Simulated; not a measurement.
# Na5ReO6, a composed functional: a self-consistent calculation at fixed positions

Program: an electronic-structure code (development build), plane waves with its own PAW datasets. The cell matches entry 1535235 of the Crystallography Open Database, at 0.971 times its volume per atom.

## Input

Lengths are in Å, energies in eV and positions fractional. Keys for the starting density, mixing and convergence are left out.

```yaml
crystal:
  lattice:
    - [2.816177, 4.323217, 0.0]
    - [2.816177, -4.323217, 0.0]
    - [1.990867, 0.0, -5.183672]
  atoms:
    - { symbol: Na, position: [0.6667, 0.3333, 0.0] }
    - { symbol: Na, position: [0.3333, 0.6667, 0.0] }
    - { symbol: Na, position: [0.8263, 0.1737, 0.5] }
    - { symbol: Na, position: [0.1737, 0.8263, 0.5] }
    - { symbol: Na, position: [0.5, 0.5, 0.5] }
    - { symbol: Re, position: [0.0, 0.0, 0.0] }
    - { symbol: O, position: [0.6552, 0.9306, 0.2129] }
    - { symbol: O, position: [0.0694, 0.3448, 0.7871] }
    - { symbol: O, position: [0.3448, 0.0694, 0.7871] }
    - { symbol: O, position: [0.9306, 0.6552, 0.2129] }
    - { symbol: O, position: [0.7974, 0.7974, 0.7994] }
    - { symbol: O, position: [0.2026, 0.2026, 0.2006] }
kpoints:
  mp_grid: { grid: [4, 4, 4], shift: [0.5, 0.5, 0.0] }
magnetization:
  spin_polarized: false
scf:
  occupations: { method: fermi_dirac }
  lower_state_search: "off"
hamiltonian:
  pseudopotentials: { kind: paw }
  xc: { exchange: { rpbe: 0.56, b88: 0.44 }, correlation: vwn5 }
basis:
  ecutwfc: 420
```

## Result

- Free energy: -21947.3991 eV per cell, -1828.9499 eV per atom (its zero depends on the PAW datasets)
- Energy extrapolated to zero smearing: -21947.3991 eV per cell
- Valence electrons: 96
- k-points at the start of the run: 22
- Spin: not polarised

Electrons near each atom are the smooth valence density's integral over a sphere (radii in Å: Na 1.40, Re 1.40, O 0.95). The spheres may overlap, only waves up to 11 Å⁻¹ are summed, and the values aren't ionic charges.

| Atom | Electrons |
|---|---|
| Na 1 | 8.84 |
| Na 2 | 8.84 |
| Na 3 | 8.59 |
| Na 4 | 8.59 |
| Na 5 | 8.65 |
| Re 6 | 16.01 |
| O 7 | 5.92 |
| O 8 | 5.92 |
| O 9 | 5.92 |
| O 10 | 5.92 |
| O 11 | 5.86 |
| O 12 | 5.86 |

Long-wave Fourier components of the smooth valence density, as its integral over the cell times exp(-iG·r), in electrons:

| h k l | d, Å | Re | Im |
|---|---|---|---|
| 0 0 1 | 5.184 | 12.4 | 0.00 |
| 0 1 0 | 4.492 | 9.58 | 0.00 |
| 1 0 0 | 4.492 | 9.58 | 0.00 |
| 1 -1 0 | 4.323 | 9.23 | 0.00 |
| 0 1 1 | 4.067 | 8.23 | 0.00 |
| 1 0 1 | 4.067 | 8.23 | 0.00 |
| 1 -1 1 | 3.320 | 4.99 | 0.00 |
| 1 -1 -1 | 3.320 | 4.99 | 0.00 |
| 0 1 -1 | 2.974 | 0.40 | 0.00 |
| 1 0 -1 | 2.974 | 0.40 | 0.00 |
| 1 1 1 | 2.781 | -0.80 | 0.00 |
| 1 1 0 | 2.629 | 17.0 | 0.00 |
| 0 1 2 | 2.619 | -4.55 | 0.00 |
| 1 0 2 | 2.619 | -4.55 | 0.00 |

This state isn't known to be the ground state.
